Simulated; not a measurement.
# LuCoO3, a composed functional: a self-consistent calculation at fixed positions

Program: an electronic-structure code (development build), plane waves with its own PAW datasets. The cell is a known structure type with other elements put in, at an estimated volume. It was generated, and needn't be a real material.

## Input

Lengths are in Å, energies in eV and positions fractional. Keys for the starting density, mixing and convergence are left out.

```yaml
crystal:
  lattice:
    - [3.64217563, 0.0, 0.0]
    - [0.0, 3.64217563, 0.0]
    - [0.0, 0.0, 3.64217563]
  atoms:
    - { symbol: Lu, position: [0.0, 0.0, 0.0] }
    - { symbol: Co, position: [0.5, 0.5, 0.5] }
    - { symbol: O, position: [0.5, 0.5, 0.0] }
    - { symbol: O, position: [0.0, 0.5, 0.5] }
    - { symbol: O, position: [0.5, 0.0, 0.5] }
kpoints:
  mp_grid: { grid: [5, 5, 5], shift: [0.5, 0.5, 0.5] }
magnetization:
  spin_polarized: false
scf:
  occupations: { method: fermi_dirac, width: 0.0126 }
  lower_state_search: "off"
hamiltonian:
  pseudopotentials: { kind: paw }
  xc: { exchange: r2scan, correlation: pbesol }
basis:
  ecutwfc: 500
```

## Result

- Free energy: -21605.1601 eV per cell, -4321.0320 eV per atom (its zero depends on the PAW datasets)
- Energy extrapolated to zero smearing: -21605.1601 eV per cell
- Valence electrons: 60
- k-points at the start of the run: 10
- Spin: not polarised

Electrons near each atom are the smooth valence density's integral over a sphere (radii in Å: Lu 1.40, Co 1.39, O 0.95). The spheres may overlap, only waves up to 11 Å⁻¹ are summed, and the values aren't ionic charges.

| Atom | Electrons |
|---|---|
| Lu 1 | 22.72 |
| Co 2 | 18.90 |
| O 3 | 5.86 |
| O 4 | 5.86 |
| O 5 | 5.86 |

Long-wave Fourier components of the smooth valence density, as the integral over the cell of the density times exp(-iG·r), in electrons:

| h k l | d, Å | Re | Im |
|---|---|---|---|
| 0 0 1 | 3.642 | 0.36 | 0.00 |
| 0 1 0 | 3.642 | 0.36 | 0.00 |
| 1 0 0 | 3.642 | 0.36 | 0.00 |
| 0 1 1 | 2.575 | 22.9 | 0.00 |
| 0 1 -1 | 2.575 | 22.9 | 0.00 |
| 1 0 1 | 2.575 | 22.9 | 0.00 |
| 1 0 -1 | 2.575 | 22.9 | 0.00 |
| 1 1 0 | 2.575 | 22.9 | 0.00 |
| 1 -1 0 | 2.575 | 22.9 | 0.00 |
| 1 1 1 | 2.103 | 13.1 | 0.00 |
| 1 1 -1 | 2.103 | 13.1 | 0.00 |
| 1 -1 1 | 2.103 | 13.1 | 0.00 |
| 1 -1 -1 | 2.103 | 13.1 | 0.00 |
| 0 0 2 | 1.821 | 28.0 | 0.00 |

This state isn't known to be the ground state. Spin polarisation was switched off, and a magnetic state may lie much lower.
